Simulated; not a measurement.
# PrO2, r2SCAN: a self-consistent calculation at fixed positions

Program: an electronic-structure code (development build), plane waves with its own PAW datasets. The cell is a known structure type with other elements put in, at an estimated volume. It was generated, and needn't be a real material.

## Input

Lengths are in Å, energies in eV and positions fractional. Keys for the starting density, mixing and convergence are left out.

```yaml
crystal:
  lattice:
    - [0.0, 2.66525582, 2.66525582]
    - [2.66525582, 0.0, 2.66525582]
    - [2.66525582, 2.66525582, 0.0]
  atoms:
    - { symbol: Pr, position: [0.0, 0.0, 0.0], spin: 1.0 }
    - { symbol: O, position: [0.25, 0.25, 0.25] }
    - { symbol: O, position: [0.75, 0.75, 0.75] }
kpoints:
  mp_grid: { grid: [6, 6, 6], shift: [0.0, 0.0, 0.0] }
magnetization:
  spin_polarized: true
scf:
  occupations: { method: fermi_dirac }
hamiltonian:
  pseudopotentials: { kind: paw }
  xc: r2scan
basis:
  ecutwfc: 500
```

## Result

- Free energy: -8090.7394 eV per cell, -2696.9131 eV per atom (its zero depends on the PAW datasets)
- Energy extrapolated to zero smearing: -8090.7138 eV per cell
- Valence electrons: 25
- k-points at the start of the run: 112 (the crystal's symmetry wasn't imposed)
- Spin: collinear
- Total spin moment of the cell: about 1.0 μB

Electrons near each atom are the smooth valence density's integral over a sphere (radii in Å: Pr 1.40, O 0.95). The spheres may overlap, only waves up to 11 Å⁻¹ are summed, and the values aren't ionic charges. The spin moments are the program's own, from other spheres that don't overlap.

| Atom | Electrons | Spin moment, μB |
|---|---|---|
| Pr 1 | 10.58 | 1.16 |
| O 2 | 5.74 | -0.12 |
| O 3 | 5.74 | -0.12 |

Long-wave Fourier components of the smooth valence density, as its integral over the cell times exp(-iG·r), in electrons:

| h k l | d, Å | Re | Im |
|---|---|---|---|
| 0 0 1 | 3.078 | 5.76 | 0.00 |
| 0 1 0 | 3.078 | 5.76 | 0.00 |
| 1 0 0 | 3.078 | 5.76 | 0.00 |
| 1 1 1 | 3.078 | 5.76 | 0.00 |
| 0 1 1 | 2.665 | -3.80 | 0.00 |
| 1 0 1 | 2.665 | -3.79 | 0.00 |
| 1 1 0 | 2.665 | -3.79 | 0.00 |
| 1 2 1 | 1.885 | 7.44 | 0.00 |
| 2 1 1 | 1.885 | 7.43 | 0.00 |
| 0 1 -1 | 1.885 | 7.46 | 0.00 |
| 1 0 -1 | 1.885 | 7.44 | 0.00 |
| 1 1 2 | 1.885 | 7.44 | 0.00 |
| 1 -1 0 | 1.885 | 7.44 | 0.00 |
| 0 1 2 | 1.607 | 0.78 | 0.00 |

This state isn't known to be the ground state. An open f shell has many self-consistent states, and a run often ends in a higher one.
